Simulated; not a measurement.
# Pb8, HSE06: a self-consistent calculation at fixed positions

Program: an electronic-structure code (development build), plane waves with its own PAW datasets. The cell is a known structure type with other elements put in, then strained and with its atoms displaced. It was generated, and needn't be a real material.

## Input

Lengths are in Å, energies in eV and positions fractional. Keys for the starting density, mixing and convergence are left out.

```yaml
crystal:
  lattice:
    - [5.95081, 0.032655, -0.025259]
    - [0.032655, 6.131166, 0.043885]
    - [-0.025259, 0.043885, 6.066963]
  atoms:
    - { symbol: Pb, position: [0.842231, 0.819691, 0.836683] }
    - { symbol: Pb, position: [0.657774, 0.139831, 0.348998] }
    - { symbol: Pb, position: [0.355157, 0.662176, 0.162119] }
    - { symbol: Pb, position: [0.163068, 0.358178, 0.645326] }
    - { symbol: Pb, position: [0.125021, 0.145676, 0.157092] }
    - { symbol: Pb, position: [0.335028, 0.874986, 0.619926] }
    - { symbol: Pb, position: [0.63663, 0.35922, 0.830473] }
    - { symbol: Pb, position: [0.835603, 0.645743, 0.358705] }
kpoints:
  mp_grid: { grid: [2, 2, 2], shift: [0, 0, 0] }
magnetization:
  spin_polarized: false
scf:
  occupations: { method: gaussian, width: 0.0127 }
hamiltonian:
  pseudopotentials: { kind: paw }
  xc: hse06
basis:
  ecutwfc: 420
```

## Result

The hybrid ran on the mesh above. Its free energy and density were then corrected to a 3×3×3 mesh, by adding the change that a PBE run showed between the two meshes.

- Free energy: -95278.5926 eV per cell, -11909.8241 eV per atom (its zero depends on the PAW datasets)
- Valence electrons: 112
- k-points at the start of the run: 8
- Spin: not polarised

Electrons near each atom are the smooth valence density's integral over a sphere (radii in Å: Pb 1.40). The spheres may overlap, only waves up to 11 Å⁻¹ are summed, and the values aren't ionic charges.

| Atom | Electrons |
|---|---|
| Pb 1 | 12.04 |
| Pb 2 | 12.07 |
| Pb 3 | 12.04 |
| Pb 4 | 12.05 |
| Pb 5 | 12.03 |
| Pb 6 | 12.06 |
| Pb 7 | 12.05 |
| Pb 8 | 12.06 |

Long-wave Fourier components of the smooth valence density, as its integral over the cell times exp(-iG·r), in electrons:

| h k l | d, Å | Re | Im |
|---|---|---|---|
| 0 1 0 | 6.130 | -0.19 | 1.67 |
| 0 0 1 | 6.066 | -5.56 | -0.79 |
| 1 0 0 | 5.950 | -0.45 | 0.91 |
| 0 1 1 | 4.343 | -0.58 | -3.03 |
| 1 1 0 | 4.293 | -1.01 | -2.18 |
| 0 1 -1 | 4.281 | -2.30 | 3.24 |
| 1 0 -1 | 4.266 | 1.12 | 1.75 |
| 1 -1 0 | 4.247 | 2.01 | -1.85 |
| 1 0 1 | 4.230 | 0.55 | 0.56 |
| 1 1 1 | 3.511 | 9.70 | -3.52 |
| 1 -1 -1 | 3.506 | 8.30 | -1.36 |
| 1 1 -1 | 3.498 | 17.1 | 3.36 |
| 1 -1 1 | 3.453 | 19.9 | 3.70 |
| 0 2 0 | 3.065 | -16.8 | -0.63 |

This state isn't known to be the ground state.
